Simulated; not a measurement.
# Sb2Na2Ti2O, PBE: a self-consistent calculation at fixed positions

Program: an electronic-structure code (development build), plane waves with its own PAW datasets. The cell is a slab in vacuum. It was generated, and needn't be a real material.

## Input

Lengths are in Å, energies in eV and positions fractional. Keys for the starting density, mixing and convergence are left out.

```yaml
crystal:
  lattice:
    - [5.96066, 0.0, 0.0]
    - [-0.050356, 8.865592, 0.0]
    - [0.0, 0.0, 16.04845371]
  atoms:
    - { symbol: Sb, position: [0.941246, 0.798532, 0.4835772] }
    - { symbol: Sb, position: [0.410508, 0.354366, 0.56279004] }
    - { symbol: Na, position: [0.964239, 0.455469, 0.54668011] }
    - { symbol: Na, position: [0.425778, 0.700483, 0.50016638] }
    - { symbol: Ti, position: [0.694391, 0.086103, 0.52365219] }
    - { symbol: Ti, position: [0.188519, 0.070006, 0.52370652] }
    - { symbol: O, position: [0.4456, 0.008332, 0.43720996] }
kpoints:
  mp_grid: { grid: [3, 2, 1], shift: [0.5, 0.5, 0.0] }
magnetization:
  spin_polarized: false
scf:
  occupations: { method: fermi_dirac }
hamiltonian:
  pseudopotentials: { kind: paw }
  xc: pbe
basis:
  ecutwfc: 420
```

## Result

- Free energy: -21506.2733 eV per cell, -3072.3248 eV per atom (its zero depends on the PAW datasets)
- Energy extrapolated to zero smearing: -21506.1899 eV per cell
- Valence electrons: 78
- k-points at the start of the run: 3
- Spin: not polarised

Electrons near each atom are the smooth valence density's integral over a sphere (radii in Å: Sb 1.40, Na 1.40, Ti 1.40, O 0.95). The spheres may overlap, only waves up to 11 Å⁻¹ are summed, and the values aren't ionic charges.

| Atom | Electrons |
|---|---|
| Sb 1 | 13.07 |
| Sb 2 | 13.09 |
| Na 3 | 8.25 |
| Na 4 | 8.22 |
| Ti 5 | 10.53 |
| Ti 6 | 10.57 |
| O 7 | 5.45 |

Long-wave Fourier components of the smooth valence density, as its integral over the cell times exp(-iG·r), in electrons:

| h k l | d, Å | Re | Im |
|---|---|---|---|
| 0 0 1 | 16.049 | -74.1 | 7.81 |
| 0 1 0 | 8.866 | 10.4 | -2.77 |
| 0 0 2 | 8.024 | 63.6 | -13.8 |
| 0 1 1 | 7.760 | -2.87 | -3.84 |
| 0 1 -1 | 7.760 | -18.0 | 7.13 |
| 1 0 0 | 5.961 | -3.28 | -5.89 |
| 0 1 2 | 5.949 | -3.04 | 10.8 |
| 0 1 -2 | 5.949 | 24.1 | -8.25 |
| 1 0 1 | 5.588 | 4.21 | 4.22 |
| 1 0 -1 | 5.588 | 0.55 | 6.23 |
| 0 0 3 | 5.349 | -49.5 | 17.2 |
| 1 -1 0 | 4.960 | 4.72 | -8.27 |
| 1 1 0 | 4.934 | -4.99 | 13.3 |
| 1 0 2 | 4.785 | -3.21 | -1.93 |

This state isn't known to be the ground state.
